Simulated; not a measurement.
# Pd2Co2O4, r2SCAN +U: a self-consistent calculation at fixed positions

Program: an electronic-structure code (development build), plane waves with its own PAW datasets. The cell matches entry 4515175 of the Crystallography Open Database, at 0.970 times its volume per atom.

## Input

Lengths are in Å, energies in eV and positions fractional. Keys for the starting density, mixing and convergence are left out.

```yaml
crystal:
  lattice:
    - [1.4083312, 0.81309965, 5.90063547]
    - [-2.8166624, 1.62619929, 11.80127094]
    - [0.0, -1.62619929, 5.90063547]
  atoms:
    - { symbol: Pd, position: [0.0, 0.0, 0.0] }
    - { symbol: Pd, position: [0.0, 0.5, 0.0] }
    - { symbol: Co, position: [0.5, 0.25, 0.5] }
    - { symbol: Co, position: [0.5, 0.75, 0.5] }
    - { symbol: O, position: [0.11215, 0.056075, 0.11215] }
    - { symbol: O, position: [0.11215, 0.556075, 0.11215] }
    - { symbol: O, position: [0.88785, 0.443925, 0.88785] }
    - { symbol: O, position: [0.88785, 0.943925, 0.88785] }
kpoints:
  mp_grid: { grid: [7, 4, 7], shift: [0.5, 0.0, 0.5] }
magnetization:
  spin_polarized: true
scf:
  occupations: { method: fermi_dirac }
hamiltonian:
  pseudopotentials: { kind: paw }
  xc: r2scan
  hubbard:
    projectors: all-electron-ortho-atomic
    sites:
      - { species: Co, l: d, u_eff: 4.89 }
      - { species: Pd, l: d, u_eff: 3.39 }
basis:
  ecutwfc: 500
```

## Result

- Free energy: -26500.2584 eV per cell, -3312.5323 eV per atom (its zero depends on the PAW datasets)
- Energy extrapolated to zero smearing: -26500.2353 eV per cell
- Valence electrons: 94
- k-points at the start of the run: 60
- Spin: collinear, with every site's spin moment under 0.01 μB

Electrons near each atom are the smooth valence density's integral over a sphere (radii in Å: Pd 1.40, Co 1.39, O 0.95). The spheres may overlap, only waves up to 11 Å⁻¹ are summed, and the values aren't ionic charges.

| Atom | Electrons |
|---|---|
| Pd 1 | 17.52 |
| Pd 2 | 17.52 |
| Co 3 | 18.07 |
| Co 4 | 18.07 |
| O 5 | 5.82 |
| O 6 | 5.82 |
| O 7 | 5.82 |
| O 8 | 5.82 |

Long-wave Fourier components of the smooth valence density, as its integral over the cell times exp(-iG·r), in electrons:

| h k l | d, Å | Re | Im |
|---|---|---|---|
| 1 2 1 | 5.901 | -10.5 | 0.00 |
| 2 4 2 | 2.950 | 39.6 | 0.00 |
| 0 2 0 | 2.417 | 8.23 | 0.00 |
| 0 0 1 | 2.417 | 8.25 | 0.00 |
| 1 0 0 | 2.417 | 8.25 | 0.00 |
| 1 0 1 | 2.352 | 42.2 | 0.00 |
| 0 2 1 | 2.352 | 42.2 | 0.00 |
| 1 2 0 | 2.352 | 42.2 | 0.00 |
| 1 4 1 | 2.136 | 24.0 | 0.00 |
| 1 2 2 | 2.136 | 24.0 | 0.00 |
| 2 2 1 | 2.136 | 24.0 | 0.00 |
| 2 2 2 | 2.009 | -15.5 | 0.00 |
| 1 4 2 | 2.009 | -15.4 | 0.00 |
| 2 4 1 | 2.009 | -15.4 | 0.00 |

This state isn't known to be the ground state.
